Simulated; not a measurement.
# Pd12Ta4, PBE: a self-consistent calculation at fixed positions

Program: an electronic-structure code (development build), plane waves with its own PAW datasets. The cell is strained, with displaced atoms. It was generated, and needn't be a real material.

## Input

Lengths are in Å, energies in eV and positions fractional. Keys for the starting density, mixing and convergence are left out.

```yaml
crystal:
  lattice:
    - [-1.905758, 5.810764, 3.924671]
    - [5.8379, -1.996575, 4.070372]
    - [1.883949, 1.974766, -3.990494]
  atoms:
    - { symbol: Pd, position: [0.366216, 0.129641, 0.945925] }
    - { symbol: Pd, position: [0.381334, 0.624046, 0.509114] }
    - { symbol: Pd, position: [0.898787, 0.165059, 0.533572] }
    - { symbol: Pd, position: [0.867724, 0.617104, 0.971152] }
    - { symbol: Pd, position: [0.124573, 0.380434, 0.987419] }
    - { symbol: Pd, position: [0.115755, 0.875151, 0.507814] }
    - { symbol: Pd, position: [0.654275, 0.384025, 0.496213] }
    - { symbol: Pd, position: [0.635081, 0.918486, 0.032167] }
    - { symbol: Ta, position: [0.991042, 0.031186, 0.977423] }
    - { symbol: Ta, position: [0.994133, 0.47721, 0.422543] }
    - { symbol: Ta, position: [0.517043, 0.996667, 0.487578] }
    - { symbol: Ta, position: [0.490961, 0.504647, 0.933975] }
    - { symbol: Pd, position: [0.254259, 0.249201, 0.466599] }
    - { symbol: Pd, position: [0.297717, 0.808731, 0.032856] }
    - { symbol: Pd, position: [0.758388, 0.243942, 0.988096] }
    - { symbol: Pd, position: [0.749948, 0.773759, 0.518868] }
kpoints:
  mp_grid: { grid: [3, 3, 4], shift: [0.0, 0.0, 0.5] }
magnetization:
  spin_polarized: false
scf:
  occupations: { method: fermi_dirac }
  lower_state_search: "off"
hamiltonian:
  pseudopotentials: { kind: paw }
  xc: pbe
basis:
  ecutwfc: 420
```

## Result

- Free energy: -123406.6757 eV per cell, -7712.9172 eV per atom (its zero depends on the PAW datasets)
- Energy extrapolated to zero smearing: -123406.5778 eV per cell
- Valence electrons: 268
- k-points at the start of the run: 18
- Spin: not polarised

Electrons near each atom are the smooth valence density's integral over a sphere (radii in Å: Pd 1.40, Ta 1.40). The spheres may overlap, only waves up to 11 Å⁻¹ are summed, and the values aren't ionic charges.

| Atom | Electrons |
|---|---|
| Pd 1 | 17.63 |
| Pd 2 | 17.55 |
| Pd 3 | 17.84 |
| Pd 4 | 17.48 |
| Pd 5 | 17.74 |
| Pd 6 | 17.47 |
| Pd 7 | 17.63 |
| Pd 8 | 17.74 |
| Ta 9 | 11.35 |
| Ta 10 | 11.36 |
| Ta 11 | 11.40 |
| Ta 12 | 11.16 |
| Pd 13 | 17.63 |
| Pd 14 | 17.66 |
| Pd 15 | 17.88 |
| Pd 16 | 17.56 |

Long-wave Fourier components of the smooth valence density, as the integral over the cell of the density times exp(-iG·r), in electrons:

| h k l | d, Å | Re | Im |
|---|---|---|---|
| 0 1 0 | 7.008 | 6.47 | -10.5 |
| 1 0 0 | 6.952 | 0.67 | 4.18 |
| 1 -1 0 | 5.497 | -4.81 | 7.78 |
| 1 1 0 | 4.517 | -3.67 | -14.1 |
| 0 0 1 | 4.505 | -0.80 | 6.77 |
| 0 1 -1 | 4.429 | 3.20 | -3.70 |
| 1 0 -1 | 4.341 | 0.72 | 0.39 |
| 1 1 -1 | 3.993 | -23.3 | -7.34 |
| 1 -1 1 | 3.522 | -18.5 | 9.86 |
| 0 2 0 | 3.504 | -14.6 | 10.3 |
| 2 0 0 | 3.476 | -21.7 | 10.4 |
| 1 -1 -1 | 3.448 | -27.3 | -9.22 |
| 1 -2 0 | 3.405 | -8.62 | -0.09 |
| 1 0 1 | 3.393 | -6.70 | -1.13 |

This state isn't known to be the ground state.
